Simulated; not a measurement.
# IAs4O6K, LDA: a self-consistent calculation at fixed positions

Program: an electronic-structure code (development build), plane waves with its own PAW datasets. The cell is a slab in vacuum. It was generated, and needn't be a real material.

## Input

Lengths are in Å, energies in eV and positions fractional. Keys for the starting density, mixing and convergence are left out.

```yaml
crystal:
  lattice:
    - [5.430213, 0.0, 0.0]
    - [2.706419, 10.537044, 0.0]
    - [0.0, 0.0, 20.31431468]
  atoms:
    - { symbol: I, position: [0.924132, 0.98334, 0.41842416] }
    - { symbol: As, position: [0.376878, 0.071472, 0.50527332] }
    - { symbol: As, position: [0.9145, 0.012511, 0.58157584] }
    - { symbol: As, position: [0.567619, 0.737922, 0.42128665] }
    - { symbol: As, position: [0.107212, 0.668099, 0.4970837] }
    - { symbol: O, position: [0.092798, 0.13091, 0.58026811] }
    - { symbol: O, position: [0.316683, 0.246287, 0.47489548] }
    - { symbol: O, position: [0.590358, 0.145075, 0.57968599] }
    - { symbol: O, position: [0.83953, 0.609326, 0.44486413] }
    - { symbol: O, position: [0.18718, 0.519108, 0.54862086] }
    - { symbol: O, position: [0.372809, 0.610388, 0.45897116] }
    - { symbol: K, position: [0.757144, 0.384825, 0.51945699] }
kpoints:
  mp_grid: { grid: [4, 2, 1], shift: [0.0, 0.0, 0.0] }
magnetization:
  spin_polarized: false
scf:
  occupations: { method: fermi_dirac }
  lower_state_search: "off"
hamiltonian:
  pseudopotentials: { kind: paw }
  xc: lda
efield:
  axis: 3
  dipole_correction: true
basis:
  ecutwfc: 420
```

## Result

- Free energy: -31268.2406 eV per cell, -2605.6867 eV per atom (its zero depends on the PAW datasets)
- Energy extrapolated to zero smearing: -31268.1386 eV per cell
- Valence electrons: 122
- k-points at the start of the run: 6
- Spin: not polarised

Electrons near each atom are the smooth valence density's integral over a sphere (radii in Å: I 1.40, As 1.40, O 0.95, K 1.40). The spheres may overlap, only waves up to 11 Å⁻¹ are summed, and the values aren't ionic charges.

| Atom | Electrons |
|---|---|
| I 1 | 15.01 |
| As 2 | 13.82 |
| As 3 | 14.19 |
| As 4 | 13.98 |
| As 5 | 15.16 |
| O 6 | 5.55 |
| O 7 | 5.38 |
| O 8 | 5.43 |
| O 9 | 5.57 |
| O 10 | 5.44 |
| O 11 | 5.75 |
| K 12 | 7.76 |

Long-wave Fourier components of the smooth valence density, as the integral over the cell of the density times exp(-iG·r), in electrons:

| h k l | d, Å | Re | Im |
|---|---|---|---|
| 0 0 1 | 20.314 | -112 | -3.62 |
| 0 1 0 | 10.537 | 21.5 | 8.55 |
| 0 0 2 | 10.157 | 86.6 | 6.22 |
| 0 1 1 | 9.354 | -2.77 | -3.69 |
| 0 1 -1 | 9.354 | -31.8 | -11.5 |
| 0 1 2 | 7.313 | -18.7 | -1.90 |
| 0 1 -2 | 7.313 | 31.5 | 12.0 |
| 0 0 3 | 6.771 | -52.5 | -7.29 |
| 0 1 3 | 5.697 | 36.3 | 6.79 |
| 0 1 -3 | 5.697 | -22.1 | -10.0 |
| 0 2 0 | 5.269 | 16.1 | -37.8 |
| 1 0 0 | 5.260 | 12.0 | -1.31 |
| 1 1 0 | 5.257 | 7.10 | 11.1 |
| 0 2 1 | 5.100 | -10.8 | 42.3 |

This state isn't known to be the ground state.
